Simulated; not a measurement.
# Th2Sb2, r2SCAN: a self-consistent calculation at fixed positions

Program: an electronic-structure code (development build), plane waves with its own PAW datasets. The cell is strained, with displaced atoms. It was generated, and needn't be a real material.

## Input

Lengths are in Å, energies in eV and positions fractional. Keys for the starting density, mixing and convergence are left out.

```yaml
crystal:
  lattice:
    - [-3.200961, 0.03664, 3.204377]
    - [3.215945, 0.01451, 3.219361]
    - [-0.022131, 6.404097, 0.05115]
  atoms:
    - { symbol: Th, position: [0.028121, 0.989056, 0.006346] }
    - { symbol: Th, position: [0.526893, 0.504165, 0.475254] }
    - { symbol: Sb, position: [0.030068, 0.963413, 0.479985] }
    - { symbol: Sb, position: [0.496038, 0.493779, 0.993228] }
kpoints:
  mp_grid: { grid: [4, 4, 3], shift: [0.5, 0.5, 0.0] }
magnetization:
  spin_polarized: false
scf:
  occupations: { method: fermi_dirac }
  lower_state_search: "off"
hamiltonian:
  pseudopotentials: { kind: paw }
  xc: r2scan
basis:
  ecutwfc: 500
```

## Result

- Free energy: -39491.4205 eV per cell, -9872.8551 eV per atom (its zero depends on the PAW datasets)
- Energy extrapolated to zero smearing: -39491.3713 eV per cell
- Valence electrons: 54
- k-points at the start of the run: 24
- Spin: not polarised

Electrons near each atom are the smooth valence density's integral over a sphere (radii in Å: Th 1.40, Sb 1.40). The spheres may overlap, only waves up to 11 Å⁻¹ are summed, and the values aren't ionic charges.

| Atom | Electrons |
|---|---|
| Th 1 | 8.47 |
| Th 2 | 8.47 |
| Sb 3 | 13.38 |
| Sb 4 | 13.37 |

Long-wave Fourier components of the smooth valence density, as its integral over the cell times exp(-iG·r), in electrons:

| h k l | d, Å | Re | Im |
|---|---|---|---|
| 0 0 1 | 6.403 | 0.20 | -2.88 |
| 0 1 0 | 4.550 | -0.31 | 2.91 |
| 1 0 0 | 4.529 | -0.22 | -2.56 |
| 1 0 1 | 3.726 | -10.2 | -1.31 |
| 0 1 1 | 3.720 | -9.50 | -3.68 |
| 0 1 -1 | 3.698 | -10.2 | -1.45 |
| 1 0 -1 | 3.670 | -9.99 | 0.97 |
| 1 1 0 | 3.212 | 27.2 | -0.31 |
| 1 -1 0 | 3.208 | 26.4 | -5.60 |
| 0 0 2 | 3.202 | 26.7 | 4.08 |
| 1 1 1 | 2.889 | 0.03 | -0.94 |
| 1 -1 1 | 2.877 | 0.21 | 1.65 |
| 1 -1 -1 | 2.861 | 1.31 | 4.28 |
| 1 1 -1 | 2.853 | 0.23 | 1.88 |

This state isn't known to be the ground state.
